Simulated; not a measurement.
# Ba2AlTeBr6, PBE: a self-consistent calculation at fixed positions

Program: an electronic-structure code (development build), plane waves with its own PAW datasets. The cell is a slab in vacuum. It was generated, and needn't be a real material.

## Input

Lengths are in Å, energies in eV and positions fractional. Keys for the starting density, mixing and convergence are left out.

```yaml
crystal:
  lattice:
    - [6.936774, 0.0, 0.0]
    - [3.633649, 6.0338, 0.0]
    - [0.0, 0.0, 19.85456024]
  atoms:
    - { symbol: Ba, position: [0.31489, 0.263719, 0.3932721] }
    - { symbol: Ba, position: [0.933567, 0.982594, 0.53265704] }
    - { symbol: Al, position: [0.282989, 0.323292, 0.61692411] }
    - { symbol: Te, position: [0.653288, 0.62737, 0.46711559] }
    - { symbol: Br, position: [0.323696, 0.762857, 0.3830759] }
    - { symbol: Br, position: [0.474855, 0.462487, 0.52912265] }
    - { symbol: Br, position: [0.961988, 0.474137, 0.52895013] }
    - { symbol: Br, position: [0.815287, 0.744585, 0.39816362] }
    - { symbol: Br, position: [0.795044, 0.290158, 0.39719045] }
    - { symbol: Br, position: [0.418949, 0.919279, 0.5329543] }
kpoints:
  mp_grid: { grid: [3, 3, 1], shift: [0.0, 0.0, 0.0] }
magnetization:
  spin_polarized: false
scf:
  occupations: { method: fermi_dirac }
hamiltonian:
  pseudopotentials: { kind: paw }
  xc: pbe
basis:
  ecutwfc: 420
```

## Result

- Free energy: -36112.8234 eV per cell, -3611.2823 eV per atom (its zero depends on the PAW datasets)
- Energy extrapolated to zero smearing: -36112.7080 eV per cell
- Valence electrons: 81
- k-points at the start of the run: 5
- Spin: not polarised

Electrons near each atom are the smooth valence density's integral over a sphere (radii in Å: Ba 1.40, Al 1.40, Te 1.40, Br 1.40). The spheres may overlap, only waves up to 11 Å⁻¹ are summed, and the values aren't ionic charges.

| Atom | Electrons |
|---|---|
| Ba 1 | 7.33 |
| Ba 2 | 7.36 |
| Al 3 | 1.82 |
| Te 4 | 15.19 |
| Br 5 | 6.19 |
| Br 6 | 6.34 |
| Br 7 | 6.52 |
| Br 8 | 6.47 |
| Br 9 | 6.27 |
| Br 10 | 6.41 |

Long-wave Fourier components of the smooth valence density, as its integral over the cell times exp(-iG·r), in electrons:

| h k l | d, Å | Re | Im |
|---|---|---|---|
| 0 0 1 | 19.855 | -70.8 | -14.2 |
| 0 0 2 | 9.927 | 46.2 | 20.2 |
| 0 0 3 | 6.618 | -20.1 | -15.3 |
| 1 1 0 | 6.085 | -2.54 | -13.7 |
| 0 1 0 | 6.034 | -11.0 | 7.96 |
| 1 0 0 | 5.942 | -8.12 | 8.71 |
| 1 1 1 | 5.818 | -1.71 | 14.1 |
| 1 1 -1 | 5.818 | 5.75 | 12.6 |
| 0 1 1 | 5.773 | 12.6 | -5.33 |
| 0 1 -1 | 5.773 | 7.75 | -10.9 |
| 1 0 1 | 5.693 | 9.75 | -6.88 |
| 1 0 -1 | 5.693 | 4.91 | -12.0 |
| 1 1 2 | 5.188 | 5.43 | -14.3 |
| 1 1 -2 | 5.188 | -6.93 | -10.3 |

This state isn't known to be the ground state.
